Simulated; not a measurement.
# La4Mn4O6Se4, PBE +U: a self-consistent calculation at fixed positions

Program: an electronic-structure code (development build), plane waves with its own PAW datasets. The cell is a known structure type with other elements put in, at an estimated volume. It was generated, and needn't be a real material.

## Input

Lengths are in Å, energies in eV and positions fractional. Keys for the starting density, mixing and convergence are left out.

```yaml
crystal:
  lattice:
    - [2.02114647, 6.0634404, -9.15056241]
    - [4.04229393, 0.0, 0.0]
    - [-2.02114647, 2.02114746, 9.15056241]
  atoms:
    - { symbol: La, position: [0.158445, 0.68311, 0.524665], spin: 0.0 }
    - { symbol: La, position: [0.658445, 0.68311, 0.024665], spin: 0.0 }
    - { symbol: La, position: [0.341555, 0.31689, 0.975335], spin: 0.0 }
    - { symbol: La, position: [0.841555, 0.31689, 0.475335], spin: 0.0 }
    - { symbol: Mn, position: [0.0, 0.5, 0.0], spin: 4.5 }
    - { symbol: Mn, position: [0.5, 0.5, 0.5], spin: 4.5 }
    - { symbol: Mn, position: [0.25, 0.0, 0.25], spin: -4.5 }
    - { symbol: Mn, position: [0.75, 0.0, 0.75], spin: -4.5 }
    - { symbol: O, position: [0.375, 0.75, 0.875], spin: 0.0 }
    - { symbol: O, position: [0.875, 0.75, 0.375], spin: 0.0 }
    - { symbol: O, position: [0.125, 0.25, 0.625], spin: 0.0 }
    - { symbol: O, position: [0.625, 0.25, 0.125], spin: 0.0 }
    - { symbol: O, position: [0.25, 0.5, 0.25], spin: 0.0 }
    - { symbol: O, position: [0.75, 0.5, 0.75], spin: 0.0 }
    - { symbol: Se, position: [0.452415, 0.09517, 0.642755], spin: 0.0 }
    - { symbol: Se, position: [0.952415, 0.09517, 0.142755], spin: 0.0 }
    - { symbol: Se, position: [0.047585, 0.90483, 0.857245], spin: 0.0 }
    - { symbol: Se, position: [0.547585, 0.90483, 0.357245], spin: 0.0 }
kpoints:
  mp_grid: { grid: [3, 5, 3], shift: [0.0, 0.5, 0.5] }
magnetization:
  spin_polarized: true
scf:
  occupations: { method: fermi_dirac }
hamiltonian:
  pseudopotentials: { kind: paw }
  xc: pbe
  hubbard:
    projectors: all-electron-ortho-atomic
    sites: [{ species: Mn, l: d, u_eff: 1.32 }]
basis:
  ecutwfc: 420
```

## Result

- Free energy: -65897.9504 eV per cell, -3660.9972 eV per atom (its zero depends on the PAW datasets)
- Energy extrapolated to zero smearing: -65897.9465 eV per cell
- Valence electrons: 204
- k-points at the start of the run: 23
- Spin: collinear

Electrons near each atom are the smooth valence density's integral over a sphere (radii in Å: La 1.40, Mn 1.40, O 0.95, Se 1.40). The spheres may overlap, only waves up to 11 Å⁻¹ are summed, and the values aren't ionic charges. The spin moments are the program's own, from other spheres that don't overlap.

| Atom | Electrons | Spin moment, μB |
|---|---|---|
| La 1 | 8.31 | 0.00 |
| La 2 | 8.31 | 0.00 |
| La 3 | 8.31 | 0.00 |
| La 4 | 8.31 | 0.00 |
| Mn 5 | 14.44 | 3.73 |
| Mn 6 | 14.44 | 3.73 |
| Mn 7 | 14.44 | -3.73 |
| Mn 8 | 14.44 | -3.73 |
| O 9 | 5.72 | 0.00 |
| O 10 | 5.72 | 0.00 |
| O 11 | 5.72 | 0.00 |
| O 12 | 5.72 | 0.00 |
| O 13 | 5.75 | 0.00 |
| O 14 | 5.75 | 0.00 |
| Se 15 | 15.20 | 0.00 |
| Se 16 | 15.20 | 0.00 |
| Se 17 | 15.20 | 0.00 |
| Se 18 | 15.20 | 0.00 |

Long-wave Fourier components of the smooth valence density, as its integral over the cell times exp(-iG·r), in electrons:

| h k l | d, Å | Re | Im |
|---|---|---|---|
| 1 0 -1 | 9.151 | 41.8 | 0.00 |
| 2 0 -2 | 4.575 | 40.1 | 0.00 |
| 1 0 1 | 3.947 | 22.2 | 0.00 |
| 0 1 0 | 3.947 | 22.2 | 0.00 |
| 1 1 -1 | 3.947 | 22.2 | 0.00 |
| 2 0 0 | 3.947 | 22.2 | 0.00 |
| 0 0 2 | 3.370 | -1.54 | 0.00 |
| 2 1 -2 | 3.370 | -1.54 | 0.00 |
| 1 -1 -1 | 3.370 | -1.54 | 0.00 |
| 3 0 -1 | 3.370 | -1.54 | 0.00 |
| 3 0 -3 | 3.050 | 6.13 | 0.00 |
| 1 -1 1 | 2.858 | 8.08 | 0.00 |
| 2 1 0 | 2.858 | 8.08 | 0.00 |
| 0 1 -2 | 2.728 | -7.57 | 0.00 |

This state isn't known to be the ground state.
